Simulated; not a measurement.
# Mo2As4, a composed functional: a self-consistent calculation at fixed positions

Program: an electronic-structure code (development build), plane waves with its own PAW datasets. The cell is strained, with displaced atoms. It was generated, and needn't be a real material.

## Input

Lengths are in Å, energies in eV and positions fractional. Keys for the starting density, mixing and convergence are left out.

```yaml
crystal:
  lattice:
    - [-0.118342, 3.491062, 0.151625]
    - [4.542481, -1.908108, -0.18456]
    - [-0.640059, 1.463347, -6.921189]
  atoms:
    - { symbol: Mo, position: [0.934573, 0.437136, 0.678698] }
    - { symbol: Mo, position: [0.197332, 0.611009, 0.291199] }
    - { symbol: As, position: [0.079169, 0.311694, 0.974435] }
    - { symbol: As, position: [0.916992, 0.750266, 0.052811] }
    - { symbol: As, position: [0.622843, 0.772303, 0.598625] }
    - { symbol: As, position: [0.410618, 0.183502, 0.398735] }
kpoints:
  mp_grid: { grid: [3, 2, 2], shift: [0, 0, 0] }
magnetization:
  spin_polarized: false
scf:
  occupations: { method: fermi_dirac }
hamiltonian:
  pseudopotentials: { kind: paw }
  xc:
    exchange: pbe
    correlation: pbe
    exx: [{ coeff: 0.2, omega: 0.716 }, { coeff: 0.138 }]
basis:
  ecutwfc: 420
```

## Result

The hybrid ran on the mesh above. Its free energy and density were then corrected to a 6×4×3 mesh, by adding the change that a PBE run showed between the two meshes.

- Free energy: -29342.1525 eV per cell, -4890.3587 eV per atom (its zero depends on the PAW datasets)
- Valence electrons: 88
- k-points at the start of the run: 8
- Spin: not polarised

Electrons near each atom are the smooth valence density's integral over a sphere (radii in Å: Mo 1.40, As 1.40). The spheres may overlap, only waves up to 11 Å⁻¹ are summed, and the values aren't ionic charges.

| Atom | Electrons |
|---|---|
| Mo 1 | 12.83 |
| Mo 2 | 12.82 |
| As 3 | 14.20 |
| As 4 | 14.26 |
| As 5 | 14.39 |
| As 6 | 14.09 |

Long-wave Fourier components of the smooth valence density, as its integral over the cell times exp(-iG·r), in electrons:

| h k l | d, Å | Re | Im |
|---|---|---|---|
| 0 0 1 | 6.990 | -4.24 | -3.27 |
| 0 1 0 | 4.467 | -15.6 | 4.60 |
| 0 1 -1 | 3.877 | -5.39 | 2.98 |
| 0 1 1 | 3.661 | -2.00 | -3.71 |
| 0 0 2 | 3.495 | 12.5 | -5.80 |
| 1 -1 0 | 3.278 | -1.45 | 3.67 |
| 1 -1 1 | 3.194 | -6.21 | 2.69 |
| 1 0 0 | 3.149 | 12.0 | -2.57 |
| 1 0 1 | 3.017 | 11.3 | 2.57 |
| 0 1 -2 | 2.841 | -14.7 | -6.51 |
| 1 -1 -1 | 2.784 | 15.1 | 1.40 |
| 1 0 -1 | 2.744 | 37.8 | -3.91 |
| 0 1 2 | 2.672 | 27.6 | 1.12 |
| 1 -1 2 | 2.636 | 21.9 | -4.77 |

This state isn't known to be the ground state.
